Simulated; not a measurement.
# O6P2Ge, a composed functional: a self-consistent calculation at fixed positions

Program: an electronic-structure code (development build), plane waves with its own PAW datasets. The system is an isolated atom, molecule or cluster in a periodic box.

## Input

Lengths are in Å, energies in eV and positions fractional. Keys for the starting density, mixing and convergence are left out.

```yaml
crystal:
  lattice:
    - [13.641967, 0.0, 0.0]
    - [0.0, 13.641967, 0.0]
    - [0.0, 0.0, 13.641967]
  atoms:
    - { symbol: O, position: [0.5, 0.5, 0.5] }
    - { symbol: P, position: [0.437686349, 0.410888092, 0.511375259] }
    - { symbol: O, position: [0.367180106, 0.410888092, 0.431532287] }
    - { symbol: O, position: [0.399695783, 0.410888092, 0.612833926] }
    - { symbol: O, position: [0.5, 0.321776183, 0.5] }
    - { symbol: Ge, position: [0.519857927, 0.589326034, 0.405971728] }
    - { symbol: O, position: [0.392449666, 0.589326034, 0.380411169] }
    - { symbol: P, position: [0.321943423, 0.589326034, 0.300568197] }
    - { symbol: O, position: [0.259629772, 0.500214126, 0.311943456] }
kpoints:
  mp_grid: { grid: [1, 1, 1], shift: [0.0, 0.0, 0.0] }
magnetization:
  spin_polarized: false
scf:
  occupations: { method: fermi_dirac }
  lower_state_search: "off"
hamiltonian:
  pseudopotentials: { kind: paw }
  xc:
    exchange: { pbe: { weight: 1.0, kappa: 0.471, mu: 0.1743 } }
    correlation: { pbe: { weight: 1.0, beta: 0.0891 } }
basis:
  ecutwfc: 420
```

## Result

- Free energy: -9109.6804 eV per cell, -1012.1867 eV per atom (its zero depends on the PAW datasets)
- Energy extrapolated to zero smearing: -9109.5336 eV per cell
- Valence electrons: 60
- k-points at the start of the run: 1
- Spin: not polarised

Electrons near each atom are the smooth valence density's integral over a sphere (radii in Å: O 0.95, P 1.39, Ge 1.40). The spheres may overlap, only waves up to 11 Å⁻¹ are summed, and the values aren't ionic charges.

| Atom | Electrons |
|---|---|
| O 1 | 5.99 |
| P 2 | 11.08 |
| O 3 | 5.79 |
| O 4 | 5.74 |
| O 5 | 5.70 |
| Ge 6 | 13.48 |
| O 7 | 6.03 |
| P 8 | 7.47 |
| O 9 | 5.72 |

Long-wave Fourier components of the smooth valence density, as its integral over the cell times exp(-iG·r), in electrons:

| h k l | d, Å | Re | Im |
|---|---|---|---|
| 0 0 1 | 13.642 | -45.8 | -19.6 |
| 0 1 0 | 13.642 | -48.9 | -1.69 |
| 1 0 0 | 13.642 | -45.3 | -22.0 |
| 0 1 1 | 9.646 | 45.8 | 21.2 |
| 0 1 -1 | 9.646 | 27.6 | -12.8 |
| 1 0 1 | 9.646 | 27.6 | 23.7 |
| 1 0 -1 | 9.646 | 48.1 | 2.44 |
| 1 1 0 | 9.646 | 34.0 | 20.9 |
| 1 -1 0 | 9.646 | 38.0 | 17.2 |
| 1 1 1 | 7.876 | -24.8 | -26.3 |
| 1 1 -1 | 7.876 | -28.8 | -2.83 |
| 1 -1 1 | 7.876 | -16.4 | -13.5 |
| 1 -1 -1 | 7.876 | -49.3 | -1.89 |
| 0 0 2 | 6.821 | 17.7 | 21.7 |

This state isn't known to be the ground state.
